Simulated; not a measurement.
# PbCuF6, PBEsol with spin-orbit coupling: a self-consistent calculation at fixed positions

Program: an electronic-structure code (development build), plane waves with its own PAW datasets. The cell is a known structure type with other elements put in, at an estimated volume. It was generated, and needn't be a real material.

## Input

Lengths are in Å, energies in eV and positions fractional. Keys for the starting density, mixing and convergence are left out.

```yaml
crystal:
  lattice:
    - [2.655116, 4.598793, 0.0]
    - [-2.655116, 4.598793, 0.0]
    - [0.0, -3.065859, 4.756449]
  atoms:
    - { symbol: Pb, position: [0.5, 0.5, 0.5] }
    - { symbol: Cu, position: [0.0, 0.0, 0.0], spin: 1, spin_axis: [0.0, -0.54178, 0.84052] }
    - { symbol: F, position: [0.239, 0.619, 0.76] }
    - { symbol: F, position: [0.902, 0.239, 0.76] }
    - { symbol: F, position: [0.619, 0.902, 0.76] }
    - { symbol: F, position: [0.761, 0.381, 0.24] }
    - { symbol: F, position: [0.098, 0.761, 0.24] }
    - { symbol: F, position: [0.381, 0.098, 0.24] }
kpoints:
  mp_grid: { grid: [4, 4, 4], shift: [0.0, 0.0, 0.0] }
magnetization:
  noncollinear: true
  spin_orbit: true
scf:
  occupations: { method: fermi_dirac }
hamiltonian:
  pseudopotentials: { kind: paw_fr }
  xc: pbesol
basis:
  ecutwfc: 420
```

## Result

- Free energy: -23181.2588 eV per cell, -2897.6574 eV per atom (its zero depends on the PAW datasets)
- Energy extrapolated to zero smearing: -23181.2141 eV per cell
- Valence electrons: 75
- k-points at the start of the run: 36
- Spin: spinor wavefunctions
- Total spin moment of the cell: about (0.0, -0.5, 0.8) μB

Electrons near each atom are the smooth valence density's integral over a sphere (radii in Å: Pb 1.40, Cu 1.40, F 0.96). The spheres may overlap, only waves up to 11 Å⁻¹ are summed, and the values aren't ionic charges. The spin moments are the program's own, under a smooth weight round each atom that overlaps its neighbours', so an atom can show some of a neighbour's spin and they needn't add up to the total.

| Atom | Electrons | Spin moment (x, y, z), μB |
|---|---|---|
| Pb 1 | 11.98 | 0.00, 0.01, -0.01 |
| Cu 2 | 18.69 | 0.00, -0.41, 0.64 |
| F 3 | 6.65 | 0.00, -0.03, 0.05 |
| F 4 | 6.65 | 0.00, -0.03, 0.05 |
| F 5 | 6.65 | 0.00, -0.03, 0.05 |
| F 6 | 6.65 | 0.00, -0.03, 0.05 |
| F 7 | 6.65 | 0.00, -0.03, 0.05 |
| F 8 | 6.65 | 0.00, -0.03, 0.05 |

Long-wave Fourier components of the smooth valence density, as its integral over the cell times exp(-iG·r), in electrons:

| h k l | d, Å | Re | Im |
|---|---|---|---|
| 0 0 1 | 4.756 | 8.74 | 0.00 |
| 0 1 0 | 4.377 | 8.37 | 0.00 |
| 1 0 0 | 4.377 | 8.37 | 0.00 |
| 1 1 -1 | 4.377 | 8.37 | 0.00 |
| 1 1 0 | 3.865 | 27.9 | 0.00 |
| 0 1 -1 | 3.865 | 27.9 | 0.00 |
| 1 0 -1 | 3.865 | 27.9 | 0.00 |
| 0 1 1 | 2.819 | 18.2 | 0.00 |
| 1 0 1 | 2.819 | 18.2 | 0.00 |
| 1 1 -2 | 2.819 | 18.2 | 0.00 |
| 1 -1 0 | 2.655 | 5.38 | 0.00 |
| 1 2 -1 | 2.655 | 5.38 | 0.00 |
| 2 1 -1 | 2.655 | 5.38 | 0.00 |
| 1 1 1 | 2.425 | 5.93 | 0.00 |

This state isn't known to be the ground state.
